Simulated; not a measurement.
# NdMn2Si2, PBE +U: a self-consistent calculation at fixed positions

Program: an electronic-structure code (development build), plane waves with its own PAW datasets. The cell matches entry 1539058 of the Crystallography Open Database, at 0.992 times its volume per atom.

## Input

Lengths are in Å, energies in eV and positions fractional. Keys for the starting density, mixing and convergence are left out.

```yaml
crystal:
  lattice:
    - [-2.00015721, 2.00015721, 5.26194436]
    - [2.00015721, -2.00015721, 5.26194436]
    - [2.00015721, 2.00015721, -5.26194436]
  atoms:
    - { symbol: Nd, position: [0.0, 0.0, 0.0], spin: 3.0 }
    - { symbol: Mn, position: [0.75, 0.25, 0.5], spin: 4.5 }
    - { symbol: Mn, position: [0.25, 0.75, 0.5], spin: 4.5 }
    - { symbol: Si, position: [0.378, 0.378, 0.0], spin: 0.0 }
    - { symbol: Si, position: [0.622, 0.622, 0.0], spin: 0.0 }
kpoints:
  mp_grid: { grid: [5, 5, 6], shift: [0.5, 0.5, 0.5] }
magnetization:
  spin_polarized: true
scf:
  occupations: { method: fermi_dirac }
hamiltonian:
  pseudopotentials: { kind: paw }
  xc: pbe
  hubbard:
    projectors: all-electron-ortho-atomic
    sites:
      - { species: Mn, l: d, u_eff: 5.68 }
      - { species: Nd, l: f, u_eff: 5.2 }
basis:
  ecutwfc: 420
```

## Result

- Free energy: -16396.2555 eV per cell, -3279.2511 eV per atom (its zero depends on the PAW datasets)
- Energy extrapolated to zero smearing: -16396.2279 eV per cell
- Valence electrons: 52
- k-points at the start of the run: 75 (the crystal's symmetry wasn't imposed)
- Spin: collinear
- Total spin moment of the cell: about 5.1 μB

Electrons near each atom are the smooth valence density's integral over a sphere (radii in Å: Nd 1.40, Mn 1.40, Si 1.40). The spheres may overlap, only waves up to 11 Å⁻¹ are summed, and the values aren't ionic charges. The spin moments are the program's own, from other spheres that don't overlap.

| Atom | Electrons | Spin moment, μB |
|---|---|---|
| Nd 1 | 11.56 | -3.06 |
| Mn 2 | 14.55 | 3.96 |
| Mn 3 | 14.55 | 3.96 |
| Si 4 | 3.76 | -0.12 |
| Si 5 | 3.76 | -0.12 |

Long-wave Fourier components of the smooth valence density, as its integral over the cell times exp(-iG·r), in electrons:

| h k l | d, Å | Re | Im |
|---|---|---|---|
| 1 1 -1 | 5.262 | -15.3 | 0.00 |
| 0 1 0 | 3.739 | 5.67 | 0.00 |
| 0 1 -1 | 3.739 | 5.67 | 0.00 |
| 1 0 0 | 3.739 | 5.67 | 0.00 |
| 1 0 -1 | 3.739 | 5.67 | 0.00 |
| 0 0 1 | 2.829 | -12.1 | 0.00 |
| 1 -1 0 | 2.829 | -12.1 | 0.00 |
| 1 2 -2 | 2.638 | 6.40 | 0.00 |
| 1 2 -1 | 2.638 | 6.40 | 0.00 |
| 2 1 -2 | 2.638 | 6.40 | 0.00 |
| 2 1 -1 | 2.638 | 6.41 | 0.00 |
| 2 2 -2 | 2.631 | 22.7 | 0.00 |
| 0 2 -1 | 2.491 | 23.1 | 0.00 |
| 1 1 0 | 2.491 | 23.1 | 0.00 |

This state isn't known to be the ground state. An open f shell has many self-consistent states, and a run often ends in a higher one.
